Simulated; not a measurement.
# K4H4O4Si, a composed functional: a self-consistent calculation at fixed positions

Program: an electronic-structure code (development build), plane waves with its own PAW datasets. The cell is a crystal's, with a point defect. It was generated, and needn't be a real material.

## Input

Lengths are in Å, energies in eV and positions fractional. Keys for the starting density, mixing and convergence are left out.

```yaml
crystal:
  lattice:
    - [6.099252, 0.080383, 0.054939]
    - [0.053679, 4.03983, -0.135312]
    - [-2.708561, -0.285087, 7.482216]
  atoms:
    - { symbol: K, position: [0.786854, 0.230308, 0.077525] }
    - { symbol: K, position: [0.745327, 0.76386, 0.46664] }
    - { symbol: K, position: [0.239453, 0.73313, 0.940889] }
    - { symbol: K, position: [0.279742, 0.262486, 0.568762] }
    - { symbol: H, position: [0.316612, 0.134564, 0.26133] }
    - { symbol: H, position: [0.182964, 0.640494, 0.263643] }
    - { symbol: H, position: [0.701929, 0.84824, 0.753062] }
    - { symbol: H, position: [0.80604, 0.387718, 0.731939] }
    - { symbol: O, position: [0.451251, 0.249983, 0.201357] }
    - { symbol: O, position: [0.046949, 0.79351, 0.295635] }
    - { symbol: O, position: [0.527004, 0.733471, 0.778305] }
    - { symbol: O, position: [0.941182, 0.2211, 0.720998] }
    - { symbol: Si, position: [0.21512, 0.384334, 0.215013] }
kpoints:
  mp_grid: { grid: [3, 5, 3], shift: [0.5, 0.5, 0.5] }
magnetization:
  spin_polarized: false
scf:
  occupations: { method: fermi_dirac }
  lower_state_search: "off"
hamiltonian:
  pseudopotentials: { kind: paw }
  xc: { exchange: r2scan, correlation: pbesol }
total_charge: 1
basis:
  ecutwfc: 500
```

## Result

- Free energy: -9165.3394 eV per cell, -705.0261 eV per atom (its zero depends on the PAW datasets)
- Energy extrapolated to zero smearing: -9165.2695 eV per cell
- Valence electrons: 67
- k-points at the start of the run: 23
- Spin: not polarised

Electrons near each atom are the smooth valence density's integral over a sphere (radii in Å: K 1.40, H 0.66, O 0.95, Si 1.40). The spheres may overlap, only waves up to 11 Å⁻¹ are summed, and the values aren't ionic charges.

| Atom | Electrons |
|---|---|
| K 1 | 7.91 |
| K 2 | 7.85 |
| K 3 | 7.90 |
| K 4 | 7.89 |
| H 5 | 1.00 |
| H 6 | 1.17 |
| H 7 | 0.61 |
| H 8 | 0.84 |
| O 9 | 5.88 |
| O 10 | 5.67 |
| O 11 | 5.58 |
| O 12 | 5.69 |
| Si 13 | 5.71 |

Long-wave Fourier components of the smooth valence density, as its integral over the cell times exp(-iG·r), in electrons:

| h k l | d, Å | Re | Im |
|---|---|---|---|
| 0 0 1 | 7.494 | 0.00 | -1.67 |
| 1 0 0 | 5.754 | 1.06 | -3.07 |
| 1 0 -1 | 5.534 | -0.36 | 0.29 |
| 0 1 0 | 4.032 | 0.55 | -1.32 |
| 1 0 1 | 3.972 | -2.99 | -3.31 |
| 1 0 -2 | 3.761 | -1.87 | 0.45 |
| 0 0 2 | 3.747 | -5.17 | -3.87 |
| 0 1 -1 | 3.654 | 1.63 | -0.58 |
| 0 1 1 | 3.455 | -3.24 | -2.08 |
| 1 1 -1 | 3.342 | 0.75 | -1.41 |
| 1 1 0 | 3.306 | 1.58 | 2.37 |
| 1 -1 0 | 3.298 | 2.17 | 3.21 |
| 1 -1 -1 | 3.181 | -2.00 | 1.83 |
| 2 0 -1 | 3.044 | 2.34 | -0.50 |

This state isn't known to be the ground state.
